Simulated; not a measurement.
# CaAl2Ge2, a composed functional: a self-consistent calculation at fixed positions

Program: an electronic-structure code (development build), plane waves with its own PAW datasets. The cell is a known structure type with other elements put in, at an estimated volume, with no exact symmetry. It was generated, and needn't be a real material.

## Input

Lengths are in Å, energies in eV and positions fractional. Keys for the starting density, mixing and convergence are left out.

```yaml
crystal:
  lattice:
    - [2.15374734, 3.66835397, -0.01420136]
    - [-2.14349013, 3.6624322, -0.04544898]
    - [0.05405935, -0.05957974, 7.33793021]
  atoms:
    - { symbol: Ca, position: [0.995454, 0.970634, 0.003251] }
    - { symbol: Al, position: [0.304893, 0.371018, 0.63916] }
    - { symbol: Al, position: [0.677354, 0.649947, 0.357929] }
    - { symbol: Ge, position: [0.308504, 0.303825, 0.269667] }
    - { symbol: Ge, position: [0.681486, 0.662772, 0.747137] }
kpoints:
  mp_grid: { grid: [3, 3, 2], shift: [0, 0, 0] }
magnetization:
  spin_polarized: false
scf:
  occupations: { method: gaussian, width: 0.0106 }
hamiltonian:
  pseudopotentials: { kind: paw }
  xc:
    exchange: hjs_pbesol
    correlation: pbesol
    exx: { coeff: 0.205, omega: 0.262 }
basis:
  ecutwfc: 420
```

## Result

The hybrid ran on the mesh above. Its free energy and density were then corrected to a 5×5×3 mesh, by adding the change that a PBEsol run showed between the two meshes.

- Free energy: -11385.3345 eV per cell, -2277.0669 eV per atom (its zero depends on the PAW datasets)
- Valence electrons: 44
- k-points at the start of the run: 10
- Spin: not polarised

Electrons near each atom are the smooth valence density's integral over a sphere (radii in Å: Ca 1.40, Al 1.40, Ge 1.40). The spheres may overlap, only waves up to 11 Å⁻¹ are summed, and the values aren't ionic charges.

| Atom | Electrons |
|---|---|
| Ca 1 | 8.40 |
| Al 2 | 1.99 |
| Al 3 | 1.97 |
| Ge 4 | 13.14 |
| Ge 5 | 13.09 |

Long-wave Fourier components of the smooth valence density, as its integral over the cell times exp(-iG·r), in electrons:

| h k l | d, Å | Re | Im |
|---|---|---|---|
| 0 0 1 | 7.337 | 4.04 | -0.09 |
| 1 0 0 | 3.712 | -2.69 | -0.13 |
| 0 1 0 | 3.702 | -4.09 | 0.28 |
| 0 0 2 | 3.668 | -15.2 | 1.98 |
| 1 1 0 | 3.665 | -8.81 | -0.59 |
| 0 1 -1 | 3.333 | 24.6 | 4.28 |
| 1 0 1 | 3.318 | -11.1 | 0.54 |
| 1 0 -1 | 3.306 | 24.8 | 1.90 |
| 1 1 -1 | 3.300 | -6.92 | -1.31 |
| 0 1 1 | 3.278 | -10.6 | 0.00 |
| 1 1 1 | 3.257 | 21.3 | 2.48 |
| 0 1 -2 | 2.633 | 10.4 | 2.17 |
| 1 0 2 | 2.615 | 13.8 | -0.77 |
| 1 1 -2 | 2.614 | 17.7 | 4.53 |

This state isn't known to be the ground state.
